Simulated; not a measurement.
# PrO5CoV2Cl2, revPBE: a self-consistent calculation at fixed positions

Program: an electronic-structure code (development build), plane waves with its own PAW datasets. The cell is a stack of two films. It was generated, and needn't be a real material.

## Input

Lengths are in Å, energies in eV and positions fractional. Keys for the starting density, mixing and convergence are left out.

```yaml
crystal:
  lattice:
    - [3.797973, -0.016733, -0.076252]
    - [-0.015671, 3.577408, 0.027079]
    - [-0.242256, 0.091863, 11.986078]
  atoms:
    - { symbol: Pr, position: [0.357489, 0.118482, 0.084392], spin: 2.0 }
    - { symbol: O, position: [0.876539, 0.655412, 0.084733] }
    - { symbol: O, position: [0.386392, 0.730071, 0.26791] }
    - { symbol: O, position: [0.89019, 0.143681, 0.259209] }
    - { symbol: Co, position: [0.846053, 0.651457, 0.256295], spin: 3.0 }
    - { symbol: V, position: [0.459102, 0.724699, 0.737058], spin: 2.0 }
    - { symbol: V, position: [0.999034, 0.240323, 0.590054], spin: 2.0 }
    - { symbol: Cl, position: [0.498334, 0.229055, 0.870763] }
    - { symbol: Cl, position: [0.990372, 0.751485, 0.452794] }
    - { symbol: O, position: [0.43319, 0.220145, 0.623587] }
    - { symbol: O, position: [0.95486, 0.755526, 0.690835] }
kpoints:
  mp_grid: { grid: [5, 5, 2], shift: [0.5, 0.0, 0.0] }
magnetization:
  spin_polarized: true
scf:
  occupations: { method: fermi_dirac }
hamiltonian:
  pseudopotentials: { kind: paw }
  xc: revpbe
basis:
  ecutwfc: 420
```

## Result

- Free energy: -22915.5644 eV per cell, -2083.2331 eV per atom (its zero depends on the PAW datasets)
- Energy extrapolated to zero smearing: -22915.3952 eV per cell
- Valence electrons: 100
- k-points at the start of the run: 26
- Spin: collinear
- Total spin moment of the cell: about 3.8 μB

Electrons near each atom are the smooth valence density's integral over a sphere (radii in Å: Pr 1.40, O 0.95, Co 1.39, V 1.40, Cl 1.28). The spheres may overlap, only waves up to 11 Å⁻¹ are summed, and the values aren't ionic charges. The spin moments are the program's own, from other spheres that don't overlap.

| Atom | Electrons | Spin moment, μB |
|---|---|---|
| Pr 1 | 10.38 | 2.00 |
| O 2 | 5.61 | -0.14 |
| O 3 | 5.61 | -0.23 |
| O 4 | 5.68 | -0.25 |
| Co 5 | 17.85 | -1.74 |
| V 6 | 12.39 | 1.81 |
| V 7 | 12.92 | 1.21 |
| Cl 8 | 6.37 | 0.00 |
| Cl 9 | 6.30 | -0.05 |
| O 10 | 5.79 | -0.04 |
| O 11 | 5.73 | -0.02 |

Long-wave Fourier components of the smooth valence density, as its integral over the cell times exp(-iG·r), in electrons:

| h k l | d, Å | Re | Im |
|---|---|---|---|
| 0 0 1 | 11.978 | -5.85 | -5.83 |
| 0 0 2 | 5.989 | -24.7 | -22.9 |
| 0 0 3 | 3.993 | 9.03 | 11.8 |
| 1 0 0 | 3.796 | 7.35 | 6.19 |
| 1 0 -1 | 3.661 | -26.3 | 13.3 |
| 1 0 1 | 3.577 | -0.93 | -15.3 |
| 0 1 0 | 3.577 | -2.21 | 11.4 |
| 0 1 1 | 3.442 | 11.7 | 4.68 |
| 0 1 -1 | 3.413 | -8.95 | -3.65 |
| 1 0 -2 | 3.266 | 7.76 | -3.39 |
| 1 0 2 | 3.149 | 1.17 | -16.0 |
| 0 1 2 | 3.091 | -0.21 | -25.8 |
| 0 1 -2 | 3.051 | 14.7 | -20.4 |
| 0 0 4 | 2.994 | 11.6 | -10.1 |

This state isn't known to be the ground state. An open f shell has many self-consistent states, and a run often ends in a higher one.
